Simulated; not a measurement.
# ReI6K2, r2SCAN: a self-consistent calculation at fixed positions

Program: an electronic-structure code (development build), plane waves with its own PAW datasets. The cell is a known structure type with other elements put in, at an estimated volume. It was generated, and needn't be a real material.

## Input

Lengths are in Å, energies in eV and positions fractional. Keys for the starting density, mixing and convergence are left out.

```yaml
crystal:
  lattice:
    - [0.0, 5.654236, 5.654236]
    - [5.654236, 0.0, 5.654236]
    - [5.654236, 5.654236, 0.0]
  atoms:
    - { symbol: Re, position: [0.0, 0.0, 0.0] }
    - { symbol: I, position: [0.761, 0.239, 0.239] }
    - { symbol: I, position: [0.239, 0.761, 0.239] }
    - { symbol: I, position: [0.239, 0.761, 0.761] }
    - { symbol: I, position: [0.761, 0.239, 0.761] }
    - { symbol: I, position: [0.239, 0.239, 0.761] }
    - { symbol: I, position: [0.761, 0.761, 0.239] }
    - { symbol: K, position: [0.25, 0.25, 0.25] }
    - { symbol: K, position: [0.75, 0.75, 0.75] }
kpoints:
  mp_grid: { grid: [3, 3, 3], shift: [0.0, 0.0, 0.0] }
magnetization:
  spin_polarized: false
scf:
  occupations: { method: fermi_dirac }
  lower_state_search: "off"
hamiltonian:
  pseudopotentials: { kind: paw }
  xc: r2scan
basis:
  ecutwfc: 500
```

## Result

- Free energy: -59140.0498 eV per cell, -6571.1166 eV per atom (its zero depends on the PAW datasets)
- Energy extrapolated to zero smearing: -59139.9148 eV per cell
- Valence electrons: 135
- k-points at the start of the run: 4
- Spin: not polarised

Electrons near each atom are the smooth valence density's integral over a sphere (radii in Å: Re 1.40, I 1.40, K 1.40). The spheres may overlap, only waves up to 11 Å⁻¹ are summed, and the values aren't ionic charges.

| Atom | Electrons |
|---|---|
| Re 1 | 13.45 |
| I 2 | 15.14 |
| I 3 | 15.14 |
| I 4 | 15.14 |
| I 5 | 15.14 |
| I 6 | 15.14 |
| I 7 | 15.14 |
| K 8 | 7.78 |
| K 9 | 7.78 |

Long-wave Fourier components of the smooth valence density, as the integral over the cell of the density times exp(-iG·r), in electrons:

| h k l | d, Å | Re | Im |
|---|---|---|---|
| 1 1 1 | 6.529 | 19.2 | 0.00 |
| 0 1 0 | 6.529 | 19.2 | 0.00 |
| 1 0 0 | 6.529 | 19.2 | 0.00 |
| 0 0 1 | 6.529 | 19.2 | 0.00 |
| 0 1 1 | 5.654 | 27.0 | 0.00 |
| 1 0 1 | 5.654 | 27.0 | 0.00 |
| 1 1 0 | 5.654 | 27.0 | 0.00 |
| 1 1 2 | 3.998 | -1.81 | 0.00 |
| 1 2 1 | 3.998 | -1.81 | 0.00 |
| 1 -1 0 | 3.998 | -1.81 | 0.00 |
| 2 1 1 | 3.998 | -1.81 | 0.00 |
| 0 1 -1 | 3.998 | -1.81 | 0.00 |
| 1 0 -1 | 3.998 | -1.81 | 0.00 |
| 2 2 1 | 3.410 | 7.74 | 0.00 |

This state isn't known to be the ground state.
